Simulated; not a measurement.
# Y2Ge4Rh4, r2SCAN: a self-consistent calculation at fixed positions

Program: an electronic-structure code (development build), plane waves with its own PAW datasets. The cell is disordered. It was generated, and needn't be a real material.

## Input

Lengths are in Å, energies in eV and positions fractional. Keys for the starting density, mixing and convergence are left out.

```yaml
crystal:
  lattice:
    - [6.413456, 0.299944, 0.162552]
    - [1.027751, 4.835112, -0.44602]
    - [0.258965, -1.545674, 5.954981]
  atoms:
    - { symbol: "Y", position: [0.27833, 0.211988, 0.042457] }
    - { symbol: "Y", position: [0.950617, 0.957306, 0.284068] }
    - { symbol: Ge, position: [0.110457, 0.677206, 0.829326] }
    - { symbol: Ge, position: [0.535023, 0.546542, 0.77779] }
    - { symbol: Ge, position: [0.015586, 0.232392, 0.720348] }
    - { symbol: Ge, position: [0.327438, 0.516784, 0.479182] }
    - { symbol: Rh, position: [0.531767, 0.027416, 0.59233] }
    - { symbol: Rh, position: [0.721938, 0.22206, 0.983933] }
    - { symbol: Rh, position: [0.871124, 0.584019, 0.5288] }
    - { symbol: Rh, position: [0.437305, 0.728413, 0.200647] }
kpoints:
  mp_grid: { grid: [3, 4, 3], shift: [0.5, 0.0, 0.5] }
magnetization:
  spin_polarized: false
scf:
  occupations: { method: fermi_dirac, width: 0.0395 }
  lower_state_search: "off"
hamiltonian:
  pseudopotentials: { kind: paw }
  xc: r2scan
basis:
  ecutwfc: 500
```

## Result

- Free energy: -50592.6020 eV per cell, -5059.2602 eV per atom (its zero depends on the PAW datasets)
- Energy extrapolated to zero smearing: -50592.5885 eV per cell
- Valence electrons: 146
- k-points at the start of the run: 19
- Spin: not polarised

Electrons near each atom are the smooth valence density's integral over a sphere (radii in Å: Y 1.40, Ge 1.40, Rh 1.40). The spheres may overlap, only waves up to 11 Å⁻¹ are summed, and the values aren't ionic charges.

| Atom | Electrons |
|---|---|
| Y 1 | 9.11 |
| Y 2 | 9.02 |
| Ge 3 | 13.46 |
| Ge 4 | 13.36 |
| Ge 5 | 13.33 |
| Ge 6 | 13.32 |
| Rh 7 | 16.35 |
| Rh 8 | 16.35 |
| Rh 9 | 16.41 |
| Rh 10 | 16.49 |

Long-wave Fourier components of the smooth valence density, as its integral over the cell times exp(-iG·r), in electrons:

| h k l | d, Å | Re | Im |
|---|---|---|---|
| 1 0 0 | 6.150 | -10.1 | -0.66 |
| 0 0 1 | 5.764 | -7.73 | 21.1 |
| 1 0 1 | 4.555 | -7.30 | 7.64 |
| 0 1 0 | 4.505 | -15.2 | 2.66 |
| 0 1 -1 | 4.362 | -4.24 | -2.13 |
| 1 1 0 | 4.254 | 11.9 | 1.24 |
| 1 0 -1 | 3.926 | 3.85 | -8.35 |
| 1 1 -1 | 3.866 | 26.6 | 3.11 |
| 1 -1 1 | 3.313 | 3.46 | -10.0 |
| 1 -1 0 | 3.225 | -10.9 | 14.0 |
| 1 1 1 | 3.104 | 20.8 | -8.02 |
| 2 0 0 | 3.075 | 21.1 | 8.14 |
| 0 1 1 | 3.069 | 18.3 | -21.2 |
| 2 1 0 | 2.960 | -1.56 | 3.52 |

This state isn't known to be the ground state.
